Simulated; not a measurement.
# Ti4As2O10, a composed functional: a self-consistent calculation at fixed positions

Program: an electronic-structure code (development build), plane waves with its own PAW datasets. The cell is a known structure type with other elements put in, then strained and with its atoms displaced. It was generated, and needn't be a real material.

## Input

Lengths are in Å, energies in eV and positions fractional. Keys for the starting density, mixing and convergence are left out.

```yaml
crystal:
  lattice:
    - [0.007447, 5.090474, -0.035968]
    - [5.106054, -2.537793, -0.085338]
    - [2.780162, 0.050837, -6.974765]
  atoms:
    - { symbol: Ti, position: [0.634335, 0.285417, 0.786486] }
    - { symbol: Ti, position: [0.364312, 0.74423, 0.717919] }
    - { symbol: Ti, position: [0.345655, 0.721105, 0.207346] }
    - { symbol: Ti, position: [0.618062, 0.2446, 0.276657] }
    - { symbol: As, position: [0.989266, 0.971122, 0.999407] }
    - { symbol: As, position: [0.000787, 0.992448, 0.514349] }
    - { symbol: O, position: [0.050937, 0.390776, 0.334078] }
    - { symbol: O, position: [0.644975, 0.622314, 0.160945] }
    - { symbol: O, position: [0.973891, 0.624731, 0.654235] }
    - { symbol: O, position: [0.313642, 0.341108, 0.863281] }
    - { symbol: O, position: [0.271343, 0.836835, 0.949535] }
    - { symbol: O, position: [0.421042, 0.137054, 0.55554] }
    - { symbol: O, position: [0.738981, 0.175985, 0.054149] }
    - { symbol: O, position: [0.56185, 0.828168, 0.456876] }
    - { symbol: O, position: [0.829898, 0.013142, 0.74229] }
    - { symbol: O, position: [0.18538, 0.001734, 0.254015] }
kpoints:
  mp_grid: { grid: [4, 4, 3], shift: [0.5, 0.0, 0.0] }
magnetization:
  spin_polarized: false
scf:
  occupations: { method: gaussian, width: 0.0158 }
  lower_state_search: "off"
hamiltonian:
  pseudopotentials: { kind: paw }
  xc: { exchange: { b88: 0.12, slater: 0.88 }, correlation: lda }
basis:
  ecutwfc: 420
```

## Result

- Free energy: -25005.2560 eV per cell, -1562.8285 eV per atom (its zero depends on the PAW datasets)
- Energy extrapolated to zero smearing: -25005.2554 eV per cell
- Valence electrons: 138
- k-points at the start of the run: 24
- Spin: not polarised

Electrons near each atom are the smooth valence density's integral over a sphere (radii in Å: Ti 1.40, As 1.40, O 0.95). The spheres may overlap, only waves up to 11 Å⁻¹ are summed, and the values aren't ionic charges.

| Atom | Electrons |
|---|---|
| Ti 1 | 11.58 |
| Ti 2 | 11.56 |
| Ti 3 | 12.12 |
| Ti 4 | 11.46 |
| As 5 | 14.61 |
| As 6 | 14.53 |
| O 7 | 5.77 |
| O 8 | 5.76 |
| O 9 | 5.79 |
| O 10 | 5.74 |
| O 11 | 5.75 |
| O 12 | 5.71 |
| O 13 | 5.67 |
| O 14 | 5.66 |
| O 15 | 5.67 |
| O 16 | 5.64 |

Long-wave Fourier components of the smooth valence density, as its integral over the cell times exp(-iG·r), in electrons:

| h k l | d, Å | Re | Im |
|---|---|---|---|
| 0 0 1 | 6.917 | 1.53 | 0.80 |
| 0 1 1 | 4.872 | -2.11 | 1.53 |
| 0 1 0 | 4.708 | 27.7 | 2.38 |
| 1 -1 0 | 4.482 | -3.51 | -2.85 |
| 1 0 0 | 4.473 | -1.10 | -2.91 |
| 1 0 1 | 4.147 | -1.72 | 2.57 |
| 1 -1 -1 | 4.099 | -0.76 | -2.09 |
| 0 1 2 | 3.515 | 44.0 | 1.37 |
| 1 -1 1 | 3.496 | 2.67 | 0.22 |
| 1 0 -1 | 3.458 | -0.37 | -1.48 |
| 0 0 2 | 3.458 | -8.62 | -3.80 |
| 0 1 -1 | 3.335 | -1.59 | -2.60 |
| 1 0 2 | 3.041 | 27.3 | -0.43 |
| 1 -1 -2 | 3.001 | 27.1 | -1.10 |

This state isn't known to be the ground state.
